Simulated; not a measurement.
# CdI2, a composed functional: a self-consistent calculation at fixed positions

Program: an electronic-structure code (development build), plane waves with its own PAW datasets. The cell is a known structure type with other elements put in, at an estimated volume. It was generated, and needn't be a real material.

## Input

Lengths are in Å, energies in eV and positions fractional. Keys for the starting density, mixing and convergence are left out.

```yaml
crystal:
  lattice:
    - [4.341713, 0.0, 0.0]
    - [-2.170857, 3.760038, 0.0]
    - [0.0, 0.0, 7.117905]
  atoms:
    - { symbol: Cd, position: [0.0, 0.0, 0.0] }
    - { symbol: I, position: [0.33333, 0.66667, 0.25] }
    - { symbol: I, position: [0.66667, 0.33333, 0.75] }
kpoints:
  mp_grid: { grid: [5, 5, 3], shift: [0.0, 0.0, 0.0] }
magnetization:
  spin_polarized: false
scf:
  occupations: { method: fermi_dirac, width: 0.0856 }
  lower_state_search: "off"
hamiltonian:
  pseudopotentials: { kind: paw }
  xc: { exchange: slater, correlation: none }
basis:
  ecutwfc: 420
```

## Result

- Free energy: -22428.9837 eV per cell, -7476.3279 eV per atom (its zero depends on the PAW datasets)
- Energy extrapolated to zero smearing: -22428.9837 eV per cell
- Valence electrons: 54
- k-points at the start of the run: 12
- Spin: not polarised

Electrons near each atom are the smooth valence density's integral over a sphere (radii in Å: Cd 1.40, I 1.40). The spheres may overlap, only waves up to 11 Å⁻¹ are summed, and the values aren't ionic charges.

| Atom | Electrons |
|---|---|
| Cd 1 | 18.51 |
| I 2 | 14.99 |
| I 3 | 14.99 |

Long-wave Fourier components of the smooth valence density, as its integral over the cell times exp(-iG·r), in electrons:

| h k l | d, Å | Re | Im |
|---|---|---|---|
| 0 0 1 | 7.118 | 18.3 | 0.00 |
| 0 1 0 | 3.760 | 3.27 | 0.00 |
| 1 -1 0 | 3.760 | 3.27 | 0.00 |
| 1 0 0 | 3.760 | 3.27 | 0.00 |
| 0 0 2 | 3.559 | -8.17 | 0.00 |
| 0 1 1 | 3.325 | 33.2 | 0.00 |
| 0 1 -1 | 3.325 | -4.73 | 0.00 |
| 1 -1 1 | 3.325 | 33.2 | 0.00 |
| 1 -1 -1 | 3.325 | -4.73 | 0.00 |
| 1 0 1 | 3.325 | -4.73 | 0.00 |
| 1 0 -1 | 3.325 | 33.2 | 0.00 |
| 0 1 2 | 2.585 | 20.8 | 0.00 |
| 0 1 -2 | 2.585 | 20.6 | 0.00 |
| 1 0 2 | 2.585 | 20.6 | 0.00 |

This state isn't known to be the ground state.
